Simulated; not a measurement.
# Y3Ag3Mg3, r2SCAN: a self-consistent calculation at fixed positions

Program: an electronic-structure code (development build), plane waves with its own PAW datasets. The cell matches entry 1509459 of the Crystallography Open Database, at 1.047 times its volume per atom.

## Input

Lengths are in Å, energies in eV and positions fractional. Keys for the starting density, mixing and convergence are left out.

```yaml
crystal:
  lattice:
    - [3.889338, 6.73653, 0.0]
    - [-3.889338, 6.73653, 0.0]
    - [0.0, 0.0, 4.201561]
  atoms:
    - { symbol: "Y", position: [0.595, 0.405, 0.5] }
    - { symbol: "Y", position: [0.405, 0.0, 0.5] }
    - { symbol: "Y", position: [0.0, 0.595, 0.5] }
    - { symbol: Ag, position: [0.3333, 0.3334, 0.0] }
    - { symbol: Ag, position: [0.6667, 0.6666, 0.0] }
    - { symbol: Ag, position: [0.0, 0.0, 0.5] }
    - { symbol: Mg, position: [0.25, 0.75, 0.0] }
    - { symbol: Mg, position: [0.75, 0.0, 0.0] }
    - { symbol: Mg, position: [0.0, 0.25, 0.0] }
kpoints:
  mp_grid: { grid: [3, 3, 4], shift: [0.0, 0.0, 0.0] }
magnetization:
  spin_polarized: false
scf:
  occupations: { method: tetrahedron }
  lower_state_search: "off"
hamiltonian:
  pseudopotentials: { kind: paw }
  xc: r2scan
basis:
  ecutwfc: 500
```

## Result

- Free energy: -40172.8210 eV per cell, -4463.6468 eV per atom (its zero depends on the PAW datasets)
- Valence electrons: 120
- k-points at the start of the run: 12
- Spin: not polarised

Electrons near each atom are the smooth valence density's integral over a sphere (radii in Å: Y 1.40, Ag 1.40, Mg 1.40). The spheres may overlap, only waves up to 11 Å⁻¹ are summed, and the values aren't ionic charges.

| Atom | Electrons |
|---|---|
| Y 1 | 8.69 |
| Y 2 | 8.69 |
| Y 3 | 8.69 |
| Ag 4 | 18.14 |
| Ag 5 | 18.14 |
| Ag 6 | 18.16 |
| Mg 7 | 8.93 |
| Mg 8 | 8.93 |
| Mg 9 | 8.93 |

Long-wave Fourier components of the smooth valence density, as its integral over the cell times exp(-iG·r), in electrons:

| h k l | d, Å | Re | Im |
|---|---|---|---|
| 0 1 0 | 6.737 | 3.13 | 0.00 |
| 1 0 0 | 6.737 | 3.15 | 0.00 |
| 1 1 0 | 6.737 | 3.15 | 0.00 |
| 0 0 1 | 4.202 | 18.4 | 0.00 |
| 1 2 0 | 3.889 | 27.8 | 2.14 |
| 1 -1 0 | 3.889 | 27.8 | 2.14 |
| 2 1 0 | 3.889 | 27.8 | -2.14 |
| 0 1 1 | 3.565 | -16.6 | 0.00 |
| 0 1 -1 | 3.565 | -16.6 | 0.00 |
| 1 0 1 | 3.565 | -16.6 | 0.00 |
| 1 0 -1 | 3.565 | -16.6 | 0.00 |
| 1 1 1 | 3.565 | -16.6 | 0.00 |
| 1 1 -1 | 3.565 | -16.6 | 0.00 |
| 0 2 0 | 3.368 | 2.66 | 0.00 |

This state isn't known to be the ground state.
